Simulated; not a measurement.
# Cu2Rb2S4, PBE: a self-consistent calculation at fixed positions

Program: an electronic-structure code (development build), plane waves with its own PAW datasets. The cell is a known structure type with other elements put in, at an estimated volume. It was generated, and needn't be a real material.

## Input

Lengths are in Å, energies in eV and positions fractional. Keys for the starting density, mixing and convergence are left out.

```yaml
crystal:
  lattice:
    - [4.932193, 0.0, 0.0]
    - [-2.466096, 4.271408, 0.0]
    - [0.0, 0.0, 9.392135]
  atoms:
    - { symbol: Cu, position: [0.0, 0.0, 0.25] }
    - { symbol: Cu, position: [0.0, 0.0, 0.75] }
    - { symbol: Rb, position: [0.6667, 0.3333, 0.25] }
    - { symbol: Rb, position: [0.3334, 0.6667, 0.75] }
    - { symbol: S, position: [0.6667, 0.3333, 0.5846] }
    - { symbol: S, position: [0.3334, 0.6667, 0.0846] }
    - { symbol: S, position: [0.6667, 0.3333, 0.9154] }
    - { symbol: S, position: [0.3333, 0.6666, 0.4154] }
kpoints:
  mp_grid: { grid: [4, 4, 2], shift: [0.0, 0.0, 0.5] }
magnetization:
  spin_polarized: false
scf:
  occupations: { method: fermi_dirac }
  lower_state_search: "off"
hamiltonian:
  pseudopotentials: { kind: paw }
  xc: pbe
basis:
  ecutwfc: 420
```

## Result

- Free energy: -23387.5826 eV per cell, -2923.4478 eV per atom (its zero depends on the PAW datasets)
- Energy extrapolated to zero smearing: -23387.4488 eV per cell
- Valence electrons: 80
- k-points at the start of the run: 16
- Spin: not polarised

Electrons near each atom are the smooth valence density's integral over a sphere (radii in Å: Cu 1.40, Rb 1.40, S 1.32). The spheres may overlap, only waves up to 11 Å⁻¹ are summed, and the values aren't ionic charges.

| Atom | Electrons |
|---|---|
| Cu 1 | 17.89 |
| Cu 2 | 17.89 |
| Rb 3 | 7.55 |
| Rb 4 | 7.55 |
| S 5 | 4.95 |
| S 6 | 4.95 |
| S 7 | 4.95 |
| S 8 | 4.95 |

Long-wave Fourier components of the smooth valence density, as its integral over the cell times exp(-iG·r), in electrons:

| h k l | d, Å | Re | Im |
|---|---|---|---|
| 0 0 2 | 4.696 | -37.7 | 0.00 |
| 0 1 0 | 4.271 | 18.9 | 0.00 |
| 1 0 0 | 4.271 | 18.9 | 0.00 |
| 1 -1 0 | 4.271 | 18.9 | 0.00 |
| 0 1 1 | 3.888 | -2.98 | 0.00 |
| 0 1 -1 | 3.888 | 2.98 | 0.00 |
| 1 0 1 | 3.888 | 2.98 | 0.00 |
| 1 0 -1 | 3.888 | -2.98 | 0.00 |
| 1 -1 1 | 3.888 | -2.98 | 0.00 |
| 1 -1 -1 | 3.888 | 2.98 | 0.00 |
| 0 1 2 | 3.160 | -27.9 | 0.00 |
| 0 1 -2 | 3.160 | -27.9 | 0.00 |
| 1 0 2 | 3.160 | -27.9 | 0.00 |
| 1 0 -2 | 3.160 | -27.9 | 0.00 |

This state isn't known to be the ground state.
